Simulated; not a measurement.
# Ge8Rh4Cl4, r2SCAN: a self-consistent calculation at fixed positions

Program: an electronic-structure code (development build), plane waves with its own PAW datasets. The cell is a known structure type with other elements put in, then strained and with its atoms displaced. It was generated, and needn't be a real material.

## Input

Lengths are in Å, energies in eV and positions fractional. Keys for the starting density, mixing and convergence are left out.

```yaml
crystal:
  lattice:
    - [7.431846, -0.008841, 0.104463]
    - [-0.005316, 4.421166, -0.01736]
    - [-2.20023, -0.035277, 9.817666]
  atoms:
    - { symbol: Ge, position: [0.887994, 0.297749, 0.356916] }
    - { symbol: Ge, position: [0.557712, 0.772455, 0.148839] }
    - { symbol: Ge, position: [0.080677, 0.721189, 0.640937] }
    - { symbol: Ge, position: [0.43966, 0.194912, 0.874346] }
    - { symbol: Rh, position: [0.080778, 0.644449, 0.255866] }
    - { symbol: Rh, position: [0.422967, 0.137077, 0.258442] }
    - { symbol: Rh, position: [0.897168, 0.38339, 0.770398] }
    - { symbol: Rh, position: [0.586707, 0.869546, 0.749242] }
    - { symbol: Ge, position: [0.635888, 0.513007, 0.381572] }
    - { symbol: Ge, position: [0.885157, 0.988073, 0.129016] }
    - { symbol: Ge, position: [0.371686, 0.517014, 0.650445] }
    - { symbol: Ge, position: [0.163745, 0.044337, 0.888128] }
    - { symbol: Cl, position: [0.204233, 0.388221, 0.127193] }
    - { symbol: Cl, position: [0.302397, 0.893515, 0.368715] }
    - { symbol: Cl, position: [0.787535, 0.642577, 0.883647] }
    - { symbol: Cl, position: [0.727358, 0.15755, 0.615204] }
kpoints:
  mp_grid: { grid: [3, 4, 2], shift: [0.5, 0.5, 0.5] }
magnetization:
  spin_polarized: false
scf:
  occupations: { method: fermi_dirac }
  lower_state_search: "off"
hamiltonian:
  pseudopotentials: { kind: paw }
  xc: r2scan
basis:
  ecutwfc: 500
```

## Result

- Free energy: -64407.6572 eV per cell, -4025.4786 eV per atom (its zero depends on the PAW datasets)
- Energy extrapolated to zero smearing: -64407.5171 eV per cell
- Valence electrons: 208
- k-points at the start of the run: 12
- Spin: not polarised

Electrons near each atom are the smooth valence density's integral over a sphere (radii in Å: Ge 1.40, Rh 1.40, Cl 1.28). The spheres may overlap, only waves up to 11 Å⁻¹ are summed, and the values aren't ionic charges.

| Atom | Electrons |
|---|---|
| Ge 1 | 13.06 |
| Ge 2 | 12.93 |
| Ge 3 | 12.76 |
| Ge 4 | 13.16 |
| Rh 5 | 16.88 |
| Rh 6 | 17.12 |
| Rh 7 | 17.13 |
| Rh 8 | 16.75 |
| Ge 9 | 13.13 |
| Ge 10 | 12.87 |
| Ge 11 | 13.03 |
| Ge 12 | 12.93 |
| Cl 13 | 6.66 |
| Cl 14 | 7.06 |
| Cl 15 | 7.08 |
| Cl 16 | 6.62 |

Long-wave Fourier components of the smooth valence density, as its integral over the cell times exp(-iG·r), in electrons:

| h k l | d, Å | Re | Im |
|---|---|---|---|
| 0 0 1 | 9.847 | 2.93 | -1.51 |
| 1 0 0 | 7.275 | -4.76 | 2.78 |
| 1 0 -1 | 6.525 | 2.85 | -2.34 |
| 1 0 1 | 5.351 | -1.23 | -6.50 |
| 0 0 2 | 4.924 | -65.3 | 6.96 |
| 1 0 -2 | 4.531 | 7.75 | 2.43 |
| 0 1 0 | 4.421 | -0.94 | 1.61 |
| 0 1 -1 | 4.045 | 25.3 | -2.00 |
| 0 1 1 | 4.022 | 28.0 | -5.40 |
| 1 -1 0 | 3.785 | -15.1 | -6.42 |
| 1 1 0 | 3.771 | -10.6 | -5.00 |
| 1 0 2 | 3.737 | -1.47 | -3.82 |
| 2 0 -1 | 3.665 | 3.02 | 8.18 |
| 1 1 -1 | 3.663 | -25.6 | 0.78 |

This state isn't known to be the ground state.
